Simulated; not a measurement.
# Mg4Pd4Eu4, PBE: a self-consistent calculation at fixed positions

Program: an electronic-structure code (development build), plane waves with its own PAW datasets. The cell is disordered. It was generated, and needn't be a real material.

## Input

Lengths are in Å, energies in eV and positions fractional. Keys for the starting density, mixing and convergence are left out.

```yaml
crystal:
  lattice:
    - [6.639901, -0.230411, 0.477104]
    - [0.057207, 6.960641, 0.131852]
    - [1.038701, -0.945815, 7.150668]
  atoms:
    - { symbol: Mg, position: [0.959414, 0.654463, 0.059868] }
    - { symbol: Mg, position: [0.627712, 0.595997, 0.883257] }
    - { symbol: Mg, position: [0.797216, 0.996689, 0.960816] }
    - { symbol: Mg, position: [0.873635, 0.253691, 0.68392] }
    - { symbol: Pd, position: [0.644717, 0.348793, 0.15315] }
    - { symbol: Pd, position: [0.750324, 0.064493, 0.351585] }
    - { symbol: Pd, position: [0.151737, 0.221347, 0.927646] }
    - { symbol: Pd, position: [0.090833, 0.303433, 0.314636] }
    - { symbol: Eu, position: [0.357498, 0.904923, 0.608494] }
    - { symbol: Eu, position: [0.403127, 0.402669, 0.574245] }
    - { symbol: Eu, position: [0.904956, 0.70423, 0.502157] }
    - { symbol: Eu, position: [0.332542, 0.913564, 0.134936] }
kpoints:
  mp_grid: { grid: [3, 3, 3], shift: [0.5, 0.5, 0.5] }
magnetization:
  spin_polarized: false
scf:
  occupations: { method: fermi_dirac }
  lower_state_search: "off"
hamiltonian:
  pseudopotentials: { kind: paw }
  xc: pbe
basis:
  ecutwfc: 420
```

## Result

- Free energy: -70626.7830 eV per cell, -5885.5652 eV per atom (its zero depends on the PAW datasets)
- Energy extrapolated to zero smearing: -70624.9689 eV per cell
- Valence electrons: 180
- k-points at the start of the run: 14
- Spin: not polarised

Electrons near each atom are the smooth valence density's integral over a sphere (radii in Å: Mg 1.40, Pd 1.40, Eu 1.40). The spheres may overlap, only waves up to 11 Å⁻¹ are summed, and the values aren't ionic charges.

| Atom | Electrons |
|---|---|
| Mg 1 | 8.87 |
| Mg 2 | 9.01 |
| Mg 3 | 9.00 |
| Mg 4 | 8.90 |
| Pd 5 | 17.09 |
| Pd 6 | 17.16 |
| Pd 7 | 17.14 |
| Pd 8 | 17.11 |
| Eu 9 | 14.73 |
| Eu 10 | 14.71 |
| Eu 11 | 14.73 |
| Eu 12 | 14.71 |

Long-wave Fourier components of the smooth valence density, as its integral over the cell times exp(-iG·r), in electrons:

| h k l | d, Å | Re | Im |
|---|---|---|---|
| 0 0 1 | 7.073 | -1.48 | -16.3 |
| 0 1 0 | 6.920 | 7.94 | -26.3 |
| 1 0 0 | 6.503 | 8.34 | 6.78 |
| 1 0 1 | 5.402 | 12.3 | -4.82 |
| 0 1 -1 | 5.235 | 13.3 | 0.93 |
| 1 -1 0 | 4.742 | 2.12 | 2.02 |
| 1 1 0 | 4.736 | -4.51 | -11.8 |
| 0 1 1 | 4.701 | -8.68 | -10.1 |
| 1 -1 1 | 4.440 | 5.76 | 10.2 |
| 1 0 -1 | 4.343 | -8.28 | 7.45 |
| 1 1 1 | 4.097 | 13.5 | -21.2 |
| 1 1 -1 | 3.791 | -9.29 | -19.1 |
| 1 -1 -1 | 3.576 | 8.11 | -24.7 |
| 0 0 2 | 3.537 | 16.8 | -10.1 |

This state isn't known to be the ground state.
